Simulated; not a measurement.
# KYbSe2, r2SCAN: a self-consistent calculation at fixed positions

Program: an electronic-structure code (development build), plane waves with its own PAW datasets. The cell matches entry 8100307 of the Crystallography Open Database, at 1.007 times its volume per atom.

## Input

Lengths are in Å, energies in eV and positions fractional. Keys for the starting density, mixing and convergence are left out.

```yaml
crystal:
  lattice:
    - [2.060305, 3.568553, 0.0]
    - [-2.060305, 3.568553, 0.0]
    - [-2.060305, 1.189514, 7.583357]
  atoms:
    - { symbol: K, position: [0.5, 0.0, 0.5] }
    - { symbol: Yb, position: [0.0, 0.0, 0.0] }
    - { symbol: Se, position: [0.2653, 0.4694, 0.7959] }
    - { symbol: Se, position: [0.7347, 0.5306, 0.2041] }
kpoints:
  mp_grid: { grid: [5, 5, 3], shift: [0.0, 0.5, 0.5] }
magnetization:
  spin_polarized: false
scf:
  occupations: { method: fermi_dirac }
  lower_state_search: standard
hamiltonian:
  pseudopotentials: { kind: paw }
  xc: r2scan
basis:
  ecutwfc: 500
```

## Result

- Free energy: -26311.7294 eV per cell, -6577.9323 eV per atom (its zero depends on the PAW datasets)
- Energy extrapolated to zero smearing: -26311.6339 eV per cell
- Valence electrons: 65
- k-points at the start of the run: 24
- Spin: not polarised

Electrons near each atom are the smooth valence density's integral over a sphere (radii in Å: K 1.40, Yb 1.40, Se 1.40). The spheres may overlap, only waves up to 11 Å⁻¹ are summed, and the values aren't ionic charges.

| Atom | Electrons |
|---|---|
| K 1 | 7.87 |
| Yb 2 | 21.95 |
| Se 3 | 15.13 |
| Se 4 | 15.13 |

Long-wave Fourier components of the smooth valence density, as its integral over the cell times exp(-iG·r), in electrons:

| h k l | d, Å | Re | Im |
|---|---|---|---|
| 0 0 1 | 7.583 | 22.8 | 0.00 |
| 0 0 2 | 3.792 | 3.41 | 0.00 |
| 0 1 1 | 3.525 | 9.72 | 0.00 |
| 1 0 0 | 3.525 | 9.72 | 0.00 |
| 1 1 0 | 3.525 | 9.72 | 0.00 |
| 0 1 0 | 3.405 | -0.11 | 0.00 |
| 1 0 -1 | 3.405 | -0.11 | 0.00 |
| 1 1 1 | 3.405 | -0.11 | 0.00 |
| 0 1 2 | 3.023 | 42.0 | 0.00 |
| 1 0 1 | 3.023 | 41.9 | 0.00 |
| 1 1 -1 | 3.023 | 41.9 | 0.00 |
| 0 1 -1 | 2.808 | 1.32 | 0.00 |
| 1 0 -2 | 2.808 | 1.32 | 0.00 |
| 1 1 2 | 2.808 | 1.32 | 0.00 |

This state isn't known to be the ground state.
